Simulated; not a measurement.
# Ba2CaTeO6, r2SCAN: a self-consistent calculation at fixed positions

Program: an electronic-structure code (development build), plane waves with its own PAW datasets. The cell is strained, with displaced atoms. It was generated, and needn't be a real material.

## Input

Lengths are in Å, energies in eV and positions fractional. Keys for the starting density, mixing and convergence are left out.

```yaml
crystal:
  lattice:
    - [0.061421, 4.232449, 4.185375]
    - [4.244249, 0.046321, 4.200475]
    - [4.267119, 4.270419, 0.023451]
  atoms:
    - { symbol: Ba, position: [0.222472, 0.23831, 0.229224] }
    - { symbol: Ba, position: [0.791842, 0.766316, 0.704176] }
    - { symbol: Ca, position: [0.99342, 0.95936, 0.038759] }
    - { symbol: Te, position: [0.512454, 0.519996, 0.47195] }
    - { symbol: O, position: [0.675002, 0.280276, 0.297224] }
    - { symbol: O, position: [0.27672, 0.692597, 0.293622] }
    - { symbol: O, position: [0.284035, 0.742001, 0.736209] }
    - { symbol: O, position: [0.730476, 0.265301, 0.695515] }
    - { symbol: O, position: [0.248011, 0.228941, 0.739222] }
    - { symbol: O, position: [0.706107, 0.7364, 0.295599] }
kpoints:
  mp_grid: { grid: [4, 4, 4], shift: [0.5, 0.5, 0.0] }
magnetization:
  spin_polarized: false
scf:
  occupations: { method: fermi_dirac }
  lower_state_search: "off"
hamiltonian:
  pseudopotentials: { kind: paw }
  xc: r2scan
basis:
  ecutwfc: 500
```

## Result

- Free energy: -24164.0052 eV per cell, -2416.4005 eV per atom (its zero depends on the PAW datasets)
- Energy extrapolated to zero smearing: -24164.0052 eV per cell
- Valence electrons: 82
- k-points at the start of the run: 32
- Spin: not polarised

Electrons near each atom are the smooth valence density's integral over a sphere (radii in Å: Ba 1.40, Ca 1.40, Te 1.40, O 0.95). The spheres may overlap, only waves up to 11 Å⁻¹ are summed, and the values aren't ionic charges.

| Atom | Electrons |
|---|---|
| Ba 1 | 7.35 |
| Ba 2 | 7.37 |
| Ca 3 | 8.78 |
| Te 4 | 16.11 |
| O 5 | 5.87 |
| O 6 | 5.90 |
| O 7 | 5.70 |
| O 8 | 5.79 |
| O 9 | 5.63 |
| O 10 | 5.97 |

Long-wave Fourier components of the smooth valence density, as its integral over the cell times exp(-iG·r), in electrons:

| h k l | d, Å | Re | Im |
|---|---|---|---|
| 1 1 1 | 4.913 | -8.82 | -0.05 |
| 0 0 1 | 4.877 | -13.1 | -3.61 |
| 0 1 0 | 4.842 | -7.23 | 3.04 |
| 1 0 0 | 4.819 | -8.62 | 0.36 |
| 1 0 1 | 4.228 | 19.3 | -1.61 |
| 0 1 1 | 4.224 | 18.7 | 2.06 |
| 1 1 0 | 4.181 | 18.2 | -0.54 |
| 1 1 2 | 3.018 | 13.2 | 2.92 |
| 1 2 1 | 2.985 | 11.6 | 2.45 |
| 2 1 1 | 2.975 | 11.9 | -2.70 |
| 0 1 -1 | 2.970 | 12.5 | -3.86 |
| 1 -1 0 | 2.959 | 13.7 | -0.95 |
| 1 0 -1 | 2.958 | 13.2 | -6.82 |
| 1 2 2 | 2.566 | 0.00 | -0.36 |

This state isn't known to be the ground state.
